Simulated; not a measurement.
# O2S2La2Cu2, PBEsol: a self-consistent calculation at fixed positions

Program: an electronic-structure code (development build), plane waves with its own PAW datasets. The cell is strained, with displaced atoms. It was generated, and needn't be a real material. It carries a charge of +2 e.

## Input

Lengths are in Å, energies in eV and positions fractional. Keys for the starting density, mixing and convergence are left out.

```yaml
crystal:
  lattice:
    - [4.352913, -0.016217, 0.068409]
    - [-0.016217, 4.080678, -0.070719]
    - [0.145804, -0.150728, 8.369031]
  atoms:
    - { symbol: O, position: [0.224882, 0.7611, 0.001543] }
    - { symbol: O, position: [0.75919, 0.244309, 0.978317] }
    - { symbol: S, position: [0.245414, 0.255673, 0.664086] }
    - { symbol: S, position: [0.763484, 0.759515, 0.317825] }
    - { symbol: La, position: [0.263976, 0.252268, 0.156321] }
    - { symbol: La, position: [0.754689, 0.68732, 0.840575] }
    - { symbol: Cu, position: [0.279294, 0.751965, 0.486153] }
    - { symbol: Cu, position: [0.719269, 0.232504, 0.490445] }
kpoints:
  mp_grid: { grid: [4, 5, 2], shift: [0.5, 0.0, 0.0] }
magnetization:
  spin_polarized: false
scf:
  occupations: { method: fermi_dirac, width: 0.0718 }
  lower_state_search: "off"
hamiltonian:
  pseudopotentials: { kind: paw }
  xc: pbesol
total_charge: 2
basis:
  ecutwfc: 420
```

## Result

- Free energy: -28419.6020 eV per cell, -3552.4503 eV per atom (its zero depends on the PAW datasets)
- Energy extrapolated to zero smearing: -28419.5281 eV per cell
- Valence electrons: 82
- k-points at the start of the run: 20
- Spin: not polarised

Electrons near each atom are the smooth valence density's integral over a sphere (radii in Å: O 0.95, S 1.32, La 1.40, Cu 1.40). The spheres may overlap, only waves up to 11 Å⁻¹ are summed, and the values aren't ionic charges.

| Atom | Electrons |
|---|---|
| O 1 | 5.50 |
| O 2 | 5.54 |
| S 3 | 5.05 |
| S 4 | 5.08 |
| La 5 | 8.01 |
| La 6 | 8.12 |
| Cu 7 | 18.17 |
| Cu 8 | 18.20 |

Long-wave Fourier components of the smooth valence density, as the integral over the cell of the density times exp(-iG·r), in electrons:

| h k l | d, Å | Re | Im |
|---|---|---|---|
| 0 0 1 | 8.362 | -19.3 | -2.09 |
| 1 0 0 | 4.351 | -4.96 | 0.07 |
| 0 0 2 | 4.181 | 33.3 | 5.54 |
| 0 1 0 | 4.079 | 0.21 | -0.36 |
| 1 0 1 | 3.913 | 2.36 | 1.16 |
| 1 0 -1 | 3.809 | 10.9 | -0.53 |
| 0 1 -1 | 3.718 | -1.11 | 2.12 |
| 0 1 1 | 3.616 | -3.92 | -2.01 |
| 1 0 2 | 3.066 | -17.1 | -0.89 |
| 1 -1 0 | 2.986 | -24.9 | -1.15 |
| 0 1 -2 | 2.972 | 13.4 | 0.48 |
| 1 0 -2 | 2.966 | 7.35 | -0.44 |
| 1 1 0 | 2.966 | 24.3 | 1.17 |
| 0 1 2 | 2.870 | -7.08 | -1.15 |

This state isn't known to be the ground state.
